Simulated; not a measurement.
# GdC5O5, a composed functional: a self-consistent calculation at fixed positions

Program: an electronic-structure code (development build), plane waves with its own PAW datasets. The system is an isolated atom, molecule or cluster in a periodic box.

## Input

Lengths are in Å, energies in eV and positions fractional. Keys for the starting density, mixing and convergence are left out.

```yaml
crystal:
  lattice:
    - [17.090345, 0.0, 0.0]
    - [0.0, 17.090345, 0.0]
    - [0.0, 0.0, 17.090345]
  atoms:
    - { symbol: Gd, position: [0.5, 0.5, 0.5], spin: 7 }
    - { symbol: C, position: [0.655476435, 0.5, 0.5] }
    - { symbol: O, position: [0.72276589, 0.5, 0.5] }
    - { symbol: C, position: [0.422261783, 0.634646542, 0.5] }
    - { symbol: O, position: [0.388617055, 0.69292092, 0.5] }
    - { symbol: C, position: [0.422261783, 0.365353458, 0.5] }
    - { symbol: O, position: [0.388617055, 0.30707908, 0.5] }
    - { symbol: C, position: [0.5, 0.5, 0.655476435] }
    - { symbol: O, position: [0.5, 0.5, 0.72276589] }
    - { symbol: C, position: [0.5, 0.5, 0.344523565] }
    - { symbol: O, position: [0.5, 0.5, 0.27723411] }
kpoints:
  mp_grid: { grid: [1, 1, 1], shift: [0, 0, 0] }
magnetization:
  spin_polarized: true
scf:
  occupations: { method: fermi_dirac }
hamiltonian:
  pseudopotentials: { kind: paw }
  xc:
    exchange: hjs_pbesol
    correlation: pbesol
    exx: { coeff: 0.303, omega: 0.223 }
total_charge: 1
basis:
  ecutwfc: 420
```

## Result

- Free energy: -13306.4893 eV per cell, -1209.6808 eV per atom (its zero depends on the PAW datasets)
- Energy extrapolated to zero smearing: -13306.4886 eV per cell
- Valence electrons: 67
- k-points at the start of the run: 1
- Spin: collinear
- Total spin moment of the cell: about 9.0 μB

Electrons near each atom are the smooth valence density's integral over a sphere (radii in Å: Gd 1.40, C 1.06, O 0.95). The spheres may overlap, only waves up to 11 Å⁻¹ are summed, and the values aren't ionic charges. The spin moments are the program's own, from other spheres that don't overlap.

| Atom | Electrons | Spin moment, μB |
|---|---|---|
| Gd 1 | 15.64 | 7.39 |
| C 2 | 4.67 | 0.01 |
| O 3 | 5.95 | 0.03 |
| C 4 | 4.67 | 0.01 |
| O 5 | 5.95 | 0.03 |
| C 6 | 4.67 | 0.01 |
| O 7 | 5.95 | 0.03 |
| C 8 | 4.67 | 0.00 |
| O 9 | 5.96 | 0.04 |
| C 10 | 4.67 | 0.00 |
| O 11 | 5.96 | 0.04 |

Long-wave Fourier components of the smooth valence density, as its integral over the cell times exp(-iG·r), in electrons:

| h k l | d, Å | Re | Im |
|---|---|---|---|
| 0 0 1 | 17.090 | -52.7 | 0.00 |
| 0 1 0 | 17.090 | -55.7 | 0.00 |
| 1 0 0 | 17.090 | -55.7 | -2.22 |
| 0 1 1 | 12.085 | 41.7 | 0.00 |
| 0 1 -1 | 12.085 | 41.7 | 0.00 |
| 1 0 1 | 12.085 | 41.7 | 2.20 |
| 1 0 -1 | 12.085 | 41.7 | 2.20 |
| 1 1 0 | 12.085 | 46.8 | -3.92 |
| 1 -1 0 | 12.085 | 46.8 | -3.92 |
| 1 1 1 | 9.867 | -33.1 | 3.87 |
| 1 1 -1 | 9.867 | -33.1 | 3.87 |
| 1 -1 1 | 9.867 | -33.1 | 3.87 |
| 1 -1 -1 | 9.867 | -33.1 | 3.87 |
| 0 0 2 | 8.545 | 30.7 | 0.00 |

This state isn't known to be the ground state.
